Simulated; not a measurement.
# P2K4Be, a composed functional: a self-consistent calculation at fixed positions

Program: an electronic-structure code (development build), plane waves with its own PAW datasets. The cell matches entry 8104383 of the Crystallography Open Database, at 0.998 times its volume per atom.

## Input

Lengths are in Å, energies in eV and positions fractional. Keys for the starting density, mixing and convergence are left out.

```yaml
crystal:
  lattice:
    - [5.584927, 0.0, 0.0]
    - [-2.792463, 4.836689, 0.0]
    - [0.0, -3.224456, 8.372723]
  atoms:
    - { symbol: P, position: [0.07885, 0.1577, 0.23655] }
    - { symbol: P, position: [0.92115, 0.8423, 0.76345] }
    - { symbol: K, position: [0.37662, 0.75324, 0.12986] }
    - { symbol: K, position: [0.62338, 0.24676, 0.87014] }
    - { symbol: K, position: [0.20862, 0.41724, 0.62586] }
    - { symbol: K, position: [0.79138, 0.58276, 0.37414] }
    - { symbol: Be, position: [0.0, 0.0, 0.0] }
kpoints:
  mp_grid: { grid: [4, 4, 2], shift: [0.0, 0.0, 0.0] }
magnetization:
  spin_polarized: false
scf:
  occupations: { method: fermi_dirac }
  lower_state_search: "off"
hamiltonian:
  pseudopotentials: { kind: paw }
  xc: { exchange: { rpbe: 0.24, b88: 0.76 }, correlation: pbe }
basis:
  ecutwfc: 420
```

## Result

- Free energy: -7782.5491 eV per cell, -1111.7927 eV per atom (its zero depends on the PAW datasets)
- Energy extrapolated to zero smearing: -7782.5487 eV per cell
- Valence electrons: 48
- k-points at the start of the run: 14
- Spin: not polarised

Electrons near each atom are the smooth valence density's integral over a sphere (radii in Å: P 1.39, K 1.40, Be 1.31). The spheres may overlap, only waves up to 11 Å⁻¹ are summed, and the values aren't ionic charges.

| Atom | Electrons |
|---|---|
| P 1 | 4.47 |
| P 2 | 4.47 |
| K 3 | 7.85 |
| K 4 | 7.85 |
| K 5 | 7.84 |
| K 6 | 7.84 |
| Be 7 | 2.20 |

Long-wave Fourier components of the smooth valence density, as its integral over the cell times exp(-iG·r), in electrons:

| h k l | d, Å | Re | Im |
|---|---|---|---|
| 0 0 1 | 8.373 | 2.23 | 0.00 |
| 0 1 -1 | 4.749 | 1.49 | 0.00 |
| 1 0 0 | 4.749 | 1.49 | 0.00 |
| 1 -1 0 | 4.749 | 1.49 | 0.00 |
| 0 1 0 | 4.513 | -6.30 | 0.00 |
| 1 0 -1 | 4.513 | -6.30 | 0.00 |
| 1 -1 1 | 4.513 | -6.30 | 0.00 |
| 0 0 2 | 4.186 | -6.46 | 0.00 |
| 0 1 -2 | 3.832 | -7.42 | 0.00 |
| 1 0 1 | 3.832 | -7.42 | 0.00 |
| 1 -1 -1 | 3.832 | -7.42 | 0.00 |
| 0 1 1 | 3.484 | 16.4 | 0.00 |
| 1 0 -2 | 3.484 | 16.4 | 0.00 |
| 1 -1 2 | 3.484 | 16.4 | 0.00 |

This state isn't known to be the ground state.
